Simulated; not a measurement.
# Na4Ag2Sb2, PBE: a self-consistent calculation at fixed positions

Program: an electronic-structure code (development build), plane waves with its own PAW datasets. The cell is strained, with displaced atoms. It was generated, and needn't be a real material.

## Input

Lengths are in Å, energies in eV and positions fractional. Keys for the starting density, mixing and convergence are left out.

```yaml
crystal:
  lattice:
    - [4.603541, 3.962194, -0.077988]
    - [4.591418, -3.94794, 0.008257]
    - [0.043323, 0.063001, -5.648699]
  atoms:
    - { symbol: Na, position: [0.666183, 0.976525, 0.737508] }
    - { symbol: Na, position: [0.342939, 0.038233, 0.223298] }
    - { symbol: Na, position: [0.984068, 0.691281, 0.269716] }
    - { symbol: Na, position: [0.034756, 0.286622, 0.733084] }
    - { symbol: Ag, position: [0.54563, 0.501132, 0.011761] }
    - { symbol: Ag, position: [0.516703, 0.514166, 0.515174] }
    - { symbol: Sb, position: [0.243447, 0.765764, 0.75655] }
    - { symbol: Sb, position: [0.765225, 0.210802, 0.238427] }
kpoints:
  mp_grid: { grid: [3, 3, 3], shift: [0.0, 0.5, 0.5] }
magnetization:
  spin_polarized: false
scf:
  occupations: { method: methfessel_paxton, width: 0.0758 }
  lower_state_search: "off"
hamiltonian:
  pseudopotentials: { kind: paw }
  xc: pbe
basis:
  ecutwfc: 420
```

## Result

- Free energy: -34097.9725 eV per cell, -4262.2466 eV per atom (its zero depends on the PAW datasets)
- Energy extrapolated to zero smearing: -34097.9725 eV per cell
- Valence electrons: 104
- k-points at the start of the run: 14
- Spin: not polarised

Electrons near each atom are the smooth valence density's integral over a sphere (radii in Å: Na 1.40, Ag 1.40, Sb 1.40). The spheres may overlap, only waves up to 11 Å⁻¹ are summed, and the values aren't ionic charges.

| Atom | Electrons |
|---|---|
| Na 1 | 8.27 |
| Na 2 | 8.28 |
| Na 3 | 8.23 |
| Na 4 | 8.23 |
| Ag 5 | 18.22 |
| Ag 6 | 18.22 |
| Sb 7 | 13.28 |
| Sb 8 | 13.32 |

Long-wave Fourier components of the smooth valence density, as the integral over the cell of the density times exp(-iG·r), in electrons:

| h k l | d, Å | Re | Im |
|---|---|---|---|
| 1 0 0 | 6.004 | -24.0 | 5.83 |
| 0 1 0 | 5.987 | -18.3 | 0.90 |
| 0 0 1 | 5.647 | 0.37 | 0.48 |
| 1 1 0 | 4.597 | 36.8 | -5.84 |
| 1 0 1 | 4.169 | 10.9 | 0.82 |
| 0 1 -1 | 4.122 | 12.1 | -1.27 |
| 0 1 1 | 4.094 | -9.43 | -2.78 |
| 1 0 -1 | 4.060 | -13.5 | 2.33 |
| 1 -1 0 | 3.954 | 0.74 | -2.03 |
| 1 1 1 | 3.592 | 5.48 | -1.35 |
| 1 1 -1 | 3.539 | -3.41 | -3.87 |
| 1 -1 1 | 3.273 | -23.2 | -3.50 |
| 1 -1 -1 | 3.206 | 20.2 | -6.07 |
| 2 0 0 | 3.002 | 12.1 | -9.70 |

This state isn't known to be the ground state.
